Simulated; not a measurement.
# Er2N2, r2SCAN +U: a self-consistent calculation at fixed positions

Program: an electronic-structure code (development build), plane waves with its own PAW datasets. The cell is a known structure type with other elements put in, at an estimated volume. It was generated, and needn't be a real material.

## Input

Lengths are in Å, energies in eV and positions fractional. Keys for the starting density, mixing and convergence are left out.

```yaml
crystal:
  lattice:
    - [4.728289, 2.3641445, 2.3641445]
    - [2.3641445, 4.728289, 2.3641445]
    - [2.3641445, 2.3641445, 4.728289]
  atoms:
    - { symbol: Er, position: [0.0, 0.0, 0.0], spin: 3.0 }
    - { symbol: Er, position: [0.5, 0.5, 0.5], spin: 3.0 }
    - { symbol: "N", position: [0.25, 0.25, 0.25] }
    - { symbol: "N", position: [0.75, 0.75, 0.75] }
kpoints:
  mp_grid: { grid: [6, 6, 6], shift: [0.5, 0.5, 0.5] }
magnetization:
  spin_polarized: true
scf:
  occupations: { method: fermi_dirac }
hamiltonian:
  pseudopotentials: { kind: paw }
  xc: r2scan
  hubbard:
    projectors: all-electron-ortho-atomic
    sites: [{ species: Er, l: f, u_eff: 4.15 }]
basis:
  ecutwfc: 500
```

## Result

- Free energy: -24976.3521 eV per cell, -6244.0880 eV per atom (its zero depends on the PAW datasets)
- Energy extrapolated to zero smearing: -24976.3500 eV per cell
- Valence electrons: 54
- k-points at the start of the run: 28
- Spin: collinear
- Total spin moment of the cell: about 6.0 μB

Electrons near each atom are the smooth valence density's integral over a sphere (radii in Å: Er 1.40, N 1.02). The spheres may overlap, only waves up to 11 Å⁻¹ are summed, and the values aren't ionic charges. The spin moments are the program's own, from other spheres that don't overlap.

| Atom | Electrons | Spin moment, μB |
|---|---|---|
| Er 1 | 20.15 | 2.99 |
| Er 2 | 20.15 | 2.99 |
| N 3 | 4.97 | -0.05 |
| N 4 | 4.97 | -0.05 |

Long-wave Fourier components of the smooth valence density, as its integral over the cell times exp(-iG·r), in electrons:

| h k l | d, Å | Re | Im |
|---|---|---|---|
| 0 1 1 | 2.730 | 20.5 | 0.00 |
| 1 0 1 | 2.730 | 20.5 | 0.00 |
| 1 1 0 | 2.730 | 20.5 | 0.00 |
| 2 2 2 | 2.730 | 20.5 | 0.00 |
| 1 2 1 | 2.364 | 29.6 | 0.00 |
| 1 1 2 | 2.364 | 29.6 | 0.00 |
| 2 1 1 | 2.364 | 29.6 | 0.00 |
| 0 1 -1 | 1.672 | 18.5 | 0.00 |
| 1 -1 0 | 1.672 | 18.5 | 0.00 |
| 1 0 -1 | 1.672 | 18.5 | 0.00 |
| 2 3 3 | 1.672 | 18.5 | 0.00 |
| 3 2 3 | 1.672 | 18.5 | 0.00 |
| 3 3 2 | 1.672 | 18.5 | 0.00 |
| 0 2 0 | 1.426 | 10.3 | 0.00 |

This state isn't known to be the ground state. An open f shell has many self-consistent states, and a run often ends in a higher one.
